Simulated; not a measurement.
# BrS5, B3LYP: a self-consistent calculation at fixed positions

Program: an electronic-structure code (development build), plane waves with its own PAW datasets. The system is an isolated atom, molecule or cluster in a periodic box.

## Input

Lengths are in Å, energies in eV and positions fractional. Keys for the starting density, mixing and convergence are left out.

```yaml
crystal:
  lattice:
    - [12.479167, 0.0, 0.0]
    - [0.0, 11.734724, 0.0]
    - [0.0, 0.0, 11.820599]
  atoms:
    - { symbol: Br, position: [0.500084362, 0.52597829, 0.47668152] }
    - { symbol: S, position: [0.501617125, 0.575571058, 0.650275204] }
    - { symbol: S, position: [0.479235264, 0.647715901, 0.349724796] }
    - { symbol: S, position: [0.519360989, 0.352284099, 0.435957014] }
    - { symbol: S, position: [0.331268618, 0.504169117, 0.484543638] }
    - { symbol: S, position: [0.668731382, 0.550900516, 0.47308443] }
kpoints:
  mp_grid: { grid: [1, 1, 1], shift: [0, 0, 0] }
magnetization:
  spin_polarized: false
scf:
  occupations: { method: fermi_dirac }
hamiltonian:
  pseudopotentials: { kind: paw }
  xc: b3lyp
total_charge: 1
basis:
  ecutwfc: 420
```

## Result

- Free energy: -7309.8412 eV per cell, -1218.3069 eV per atom (its zero depends on the PAW datasets)
- Valence electrons: 36
- k-points at the start of the run: 1
- Spin: not polarised

Electrons near each atom are the smooth valence density's integral over a sphere (radii in Å: Br 1.40, S 1.32). The spheres may overlap, only waves up to 11 Å⁻¹ are summed, and the values aren't ionic charges.

| Atom | Electrons |
|---|---|
| Br 1 | 7.28 |
| S 2 | 5.06 |
| S 3 | 5.13 |
| S 4 | 5.10 |
| S 5 | 5.11 |
| S 6 | 5.11 |

Long-wave Fourier components of the smooth valence density, as its integral over the cell times exp(-iG·r), in electrons:

| h k l | d, Å | Re | Im |
|---|---|---|---|
| 1 0 0 | 12.479 | -28.5 | 0.01 |
| 0 0 1 | 11.821 | -28.9 | -4.53 |
| 0 1 0 | 11.735 | -28.7 | 5.40 |
| 1 0 1 | 8.582 | 22.1 | 3.38 |
| 1 0 -1 | 8.582 | 22.1 | -3.71 |
| 1 1 0 | 8.549 | 21.7 | -4.03 |
| 1 -1 0 | 8.549 | 22.3 | 4.42 |
| 0 1 1 | 8.328 | 23.7 | -0.53 |
| 0 1 -1 | 8.328 | 23.2 | -5.09 |
| 1 1 1 | 6.927 | -17.1 | -0.15 |
| 1 1 -1 | 6.927 | -16.8 | 3.59 |
| 1 -1 1 | 6.927 | -17.8 | -3.06 |
| 1 -1 -1 | 6.927 | -17.9 | -0.83 |
| 2 0 0 | 6.240 | 14.5 | -0.02 |

This state isn't known to be the ground state.
